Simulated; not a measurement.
# K2SeClBr5, r2SCAN: a self-consistent calculation at fixed positions

Program: an electronic-structure code (development build), plane waves with its own PAW datasets. The cell is a crystal's, with a point defect. It was generated, and needn't be a real material.

## Input

Lengths are in Å, energies in eV and positions fractional. Keys for the starting density, mixing and convergence are left out.

```yaml
crystal:
  lattice:
    - [0.180091, 5.383546, 5.261081]
    - [5.221811, 0.119567, 5.321605]
    - [5.164702, 5.38696, 0.176677]
  atoms:
    - { symbol: K, position: [0.275118, 0.326728, 0.163509] }
    - { symbol: K, position: [0.74979, 0.753383, 0.762732] }
    - { symbol: Se, position: [0.991533, 0.034093, 0.997209] }
    - { symbol: Cl, position: [0.737646, 0.208978, 0.260561] }
    - { symbol: Br, position: [0.255591, 0.740093, 0.263124] }
    - { symbol: Br, position: [0.225353, 0.801397, 0.814531] }
    - { symbol: Br, position: [0.759971, 0.227833, 0.809766] }
    - { symbol: Br, position: [0.271621, 0.158225, 0.769469] }
    - { symbol: Br, position: [0.726075, 0.780758, 0.218465] }
kpoints:
  mp_grid: { grid: [3, 3, 3], shift: [0.0, 0.0, 0.0] }
magnetization:
  spin_polarized: false
scf:
  occupations: { method: gaussian, width: 0.0386 }
  lower_state_search: "off"
hamiltonian:
  pseudopotentials: { kind: paw }
  xc: r2scan
total_charge: -2
basis:
  ecutwfc: 500
```

## Result

- Free energy: -23604.4960 eV per cell, -2622.7218 eV per atom (its zero depends on the PAW datasets)
- Energy extrapolated to zero smearing: -23604.4939 eV per cell
- Valence electrons: 78
- k-points at the start of the run: 14
- Spin: not polarised

Electrons near each atom are the smooth valence density's integral over a sphere (radii in Å: K 1.40, Se 1.40, Cl 1.28, Br 1.40). The spheres may overlap, only waves up to 11 Å⁻¹ are summed, and the values aren't ionic charges.

| Atom | Electrons |
|---|---|
| K 1 | 7.84 |
| K 2 | 7.81 |
| Se 3 | 16.01 |
| Cl 4 | 6.35 |
| Br 5 | 6.20 |
| Br 6 | 6.53 |
| Br 7 | 6.41 |
| Br 8 | 6.45 |
| Br 9 | 6.19 |

Long-wave Fourier components of the smooth valence density, as its integral over the cell times exp(-iG·r), in electrons:

| h k l | d, Å | Re | Im |
|---|---|---|---|
| 1 1 1 | 6.199 | 21.0 | -3.05 |
| 0 1 0 | 6.015 | 18.4 | -1.54 |
| 0 0 1 | 5.922 | 23.7 | -0.02 |
| 1 0 0 | 5.914 | 11.7 | 1.24 |
| 1 0 1 | 5.323 | 11.1 | 0.93 |
| 1 1 0 | 5.198 | 12.2 | 1.76 |
| 0 1 1 | 5.098 | 10.8 | 0.96 |
| 2 1 1 | 3.759 | 16.1 | -3.50 |
| 1 2 1 | 3.726 | 17.2 | -11.0 |
| 1 1 2 | 3.725 | 17.0 | 7.53 |
| 0 1 -1 | 3.680 | 14.6 | -9.19 |
| 1 -1 0 | 3.641 | 14.0 | 4.06 |
| 1 0 -1 | 3.559 | 14.3 | -3.79 |
| 2 1 2 | 3.245 | 14.2 | -1.75 |

This state isn't known to be the ground state.
